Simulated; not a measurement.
# HfNi, PBE0: a self-consistent calculation at fixed positions

Program: an electronic-structure code (development build), plane waves with its own PAW datasets. The cell is a known structure type with other elements put in, at an estimated volume. It was generated, and needn't be a real material.

## Input

Lengths are in Å, energies in eV and positions fractional. Keys for the starting density, mixing and convergence are left out.

```yaml
crystal:
  lattice:
    - [3.201097, 0.0, 0.0]
    - [0.0, 3.201097, 0.0]
    - [0.0, 0.0, 3.201097]
  atoms:
    - { symbol: Hf, position: [0.5, 0.5, 0.5] }
    - { symbol: Ni, position: [0.0, 0.0, 0.0] }
kpoints:
  mp_grid: { grid: [4, 4, 4], shift: [0, 0, 0] }
magnetization:
  spin_polarized: false
scf:
  occupations: { method: cold, width: 0.24 }
hamiltonian:
  pseudopotentials: { kind: paw }
  xc: pbe0
basis:
  ecutwfc: 420
```

## Result

The hybrid ran on the mesh above. Its free energy and density were then corrected to a 6×6×6 mesh, by adding the change that a PBE run showed between the two meshes.

- Free energy: -21557.6862 eV per cell, -10778.8431 eV per atom (its zero depends on the PAW datasets)
- Valence electrons: 44
- k-points at the start of the run: 10
- Spin: not polarised

Electrons near each atom are the smooth valence density's integral over a sphere (radii in Å: Hf 1.40, Ni 1.38). The spheres may overlap, only waves up to 11 Å⁻¹ are summed, and the values aren't ionic charges.

| Atom | Electrons |
|---|---|
| Hf 1 | 23.90 |
| Ni 2 | 17.85 |

Long-wave Fourier components of the smooth valence density, as the integral over the cell of the density times exp(-iG·r), in electrons:

| h k l | d, Å | Re | Im |
|---|---|---|---|
| 0 0 1 | 3.201 | -3.91 | 0.00 |
| 0 1 0 | 3.201 | -3.91 | 0.00 |
| 1 0 0 | 3.201 | -3.91 | 0.00 |
| 0 1 1 | 2.264 | 25.3 | 0.00 |
| 0 1 -1 | 2.264 | 25.3 | 0.00 |
| 1 0 1 | 2.264 | 25.3 | 0.00 |
| 1 0 -1 | 2.264 | 25.3 | 0.00 |
| 1 1 0 | 2.264 | 25.3 | 0.00 |
| 1 -1 0 | 2.264 | 25.3 | 0.00 |
| 1 1 1 | 1.848 | -1.33 | 0.00 |
| 1 1 -1 | 1.848 | -1.33 | 0.00 |
| 1 -1 1 | 1.848 | -1.33 | 0.00 |
| 1 -1 -1 | 1.848 | -1.33 | 0.00 |
| 0 0 2 | 1.601 | 17.3 | 0.00 |

This state isn't known to be the ground state. Spin polarisation was switched off, and a magnetic state may lie much lower.
